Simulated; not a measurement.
# Ti2O4, PBE: a self-consistent calculation at fixed positions

Program: an electronic-structure code (development build), plane waves with its own PAW datasets. The cell matches entry 1530151 of the Crystallography Open Database, at 1.000 times its volume per atom.

## Input

Lengths are in Å, energies in eV and positions fractional. Keys for the starting density, mixing and convergence are left out.

```yaml
crystal:
  lattice:
    - [-1.89, 1.89, 4.755]
    - [1.89, -1.89, 4.755]
    - [1.89, 1.89, -4.755]
  atoms:
    - { symbol: Ti, position: [0.0, 0.0, 0.0], spin: 1.0 }
    - { symbol: Ti, position: [0.75, 0.25, 0.5], spin: 1.0 }
    - { symbol: O, position: [0.1775, 0.1775, 0.0], spin: 0.0 }
    - { symbol: O, position: [0.9275, 0.4275, 0.5], spin: 0.0 }
    - { symbol: O, position: [0.5725, 0.0725, 0.5], spin: 0.0 }
    - { symbol: O, position: [0.8225, 0.8225, 0.0], spin: 0.0 }
kpoints:
  mp_grid: { grid: [5, 5, 7], shift: [0.5, 0.5, 0.0] }
magnetization:
  spin_polarized: true
scf:
  occupations: { method: fermi_dirac }
hamiltonian:
  pseudopotentials: { kind: paw }
  xc: pbe
basis:
  ecutwfc: 420
```

## Result

- Free energy: -7272.8304 eV per cell, -1212.1384 eV per atom (its zero depends on the PAW datasets)
- Energy extrapolated to zero smearing: -7272.8304 eV per cell
- Valence electrons: 48
- k-points at the start of the run: 54
- Spin: collinear, with every site's spin moment under 0.01 μB

Electrons near each atom are the smooth valence density's integral over a sphere (radii in Å: Ti 1.40, O 0.95). The spheres may overlap, only waves up to 11 Å⁻¹ are summed, and the values aren't ionic charges.

| Atom | Electrons |
|---|---|
| Ti 1 | 13.05 |
| Ti 2 | 13.05 |
| O 3 | 5.91 |
| O 4 | 5.91 |
| O 5 | 5.91 |
| O 6 | 5.91 |

Long-wave Fourier components of the smooth valence density, as its integral over the cell times exp(-iG·r), in electrons:

| h k l | d, Å | Re | Im |
|---|---|---|---|
| 1 0 -1 | 3.513 | 12.3 | -12.3 |
| 0 1 0 | 3.513 | 12.3 | -12.3 |
| 0 1 -1 | 3.513 | 12.3 | 12.3 |
| 1 0 0 | 3.513 | 12.3 | 12.3 |
| 2 1 -2 | 2.429 | -1.59 | -1.59 |
| 1 2 -2 | 2.429 | -1.59 | 1.59 |
| 1 2 -1 | 2.429 | -1.59 | -1.59 |
| 2 1 -1 | 2.429 | -1.59 | 1.59 |
| 2 2 -2 | 2.377 | 7.82 | 0.00 |
| 2 0 -1 | 2.330 | 2.50 | 0.00 |
| 0 2 -1 | 2.330 | 2.50 | 0.00 |
| 1 1 0 | 2.330 | 2.50 | 0.00 |
| 1 1 -2 | 2.330 | 2.50 | 0.00 |
| 1 -1 1 | 1.890 | 20.5 | 0.00 |

This state isn't known to be the ground state.
